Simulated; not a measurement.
# HSi2Ga2Ca2, r2SCAN0: a self-consistent calculation at fixed positions

Program: an electronic-structure code (development build), plane waves with its own PAW datasets. The cell is a crystal's, with a point defect. It was generated, and needn't be a real material.

## Input

Lengths are in Å, energies in eV and positions fractional. Keys for the starting density, mixing and convergence are left out.

```yaml
crystal:
  lattice:
    - [3.884972, -0.065442, -4.596929]
    - [-1.966997, 3.48514, 0.027627]
    - [3.935026, 0.037734, 4.639924]
  atoms:
    - { symbol: H, position: [0.359144, 0.33801, 0.287546] }
    - { symbol: Si, position: [0.433719, 0.674423, 0.880563] }
    - { symbol: Si, position: [0.935607, 0.659417, 0.391371] }
    - { symbol: Ga, position: [0.052732, 0.301703, 0.61597] }
    - { symbol: Ga, position: [0.541824, 0.338017, 0.141617] }
    - { symbol: Ca, position: [0.008013, 0.003423, 0.002397] }
    - { symbol: Ca, position: [0.50168, 0.998772, 0.489052] }
kpoints:
  mp_grid: { grid: [2, 4, 2], shift: [0, 0, 0] }
magnetization:
  spin_polarized: false
scf:
  occupations: { method: fermi_dirac, width: 0.0834 }
hamiltonian:
  pseudopotentials: { kind: paw }
  xc: r2scan0
basis:
  ecutwfc: 500
```

## Result

The hybrid ran on the mesh above. Its free energy and density were then corrected to a 4×5×3 mesh, by adding the change that an r2SCAN run showed between the two meshes.

- Free energy: -12517.3500 eV per cell, -1788.1929 eV per atom (its zero depends on the PAW datasets)
- Valence electrons: 55
- k-points at the start of the run: 12
- Spin: not polarised

Electrons near each atom are the smooth valence density's integral over a sphere (radii in Å: H 0.66, Si 1.40, Ga 1.40, Ca 1.40). The spheres may overlap, only waves up to 11 Å⁻¹ are summed, and the values aren't ionic charges.

| Atom | Electrons |
|---|---|
| H 1 | 0.76 |
| Si 2 | 3.48 |
| Si 3 | 3.53 |
| Ga 4 | 12.44 |
| Ga 5 | 12.63 |
| Ca 6 | 8.44 |
| Ca 7 | 8.45 |

Long-wave Fourier components of the smooth valence density, as its integral over the cell times exp(-iG·r), in electrons:

| h k l | d, Å | Re | Im |
|---|---|---|---|
| 0 0 1 | 5.528 | -1.65 | -2.63 |
| 1 0 0 | 5.421 | -0.75 | -1.77 |
| 1 0 -1 | 4.617 | -7.89 | -10.4 |
| 1 -1 0 | 3.689 | 3.54 | 0.32 |
| 0 1 -1 | 3.653 | 0.38 | -0.16 |
| 0 1 0 | 3.478 | 2.11 | -15.6 |
| 1 -1 1 | 3.419 | -1.83 | -13.4 |
| 1 0 1 | 3.398 | 1.65 | 15.1 |
| 1 0 -2 | 2.826 | 3.56 | 0.53 |
| 1 -1 -1 | 2.808 | 25.7 | -8.61 |
| 2 0 -1 | 2.783 | -1.12 | 2.20 |
| 0 0 2 | 2.764 | 9.02 | -14.6 |
| 2 -1 0 | 2.749 | 12.9 | 14.3 |
| 1 1 -1 | 2.749 | 8.74 | 14.7 |

This state isn't known to be the ground state.
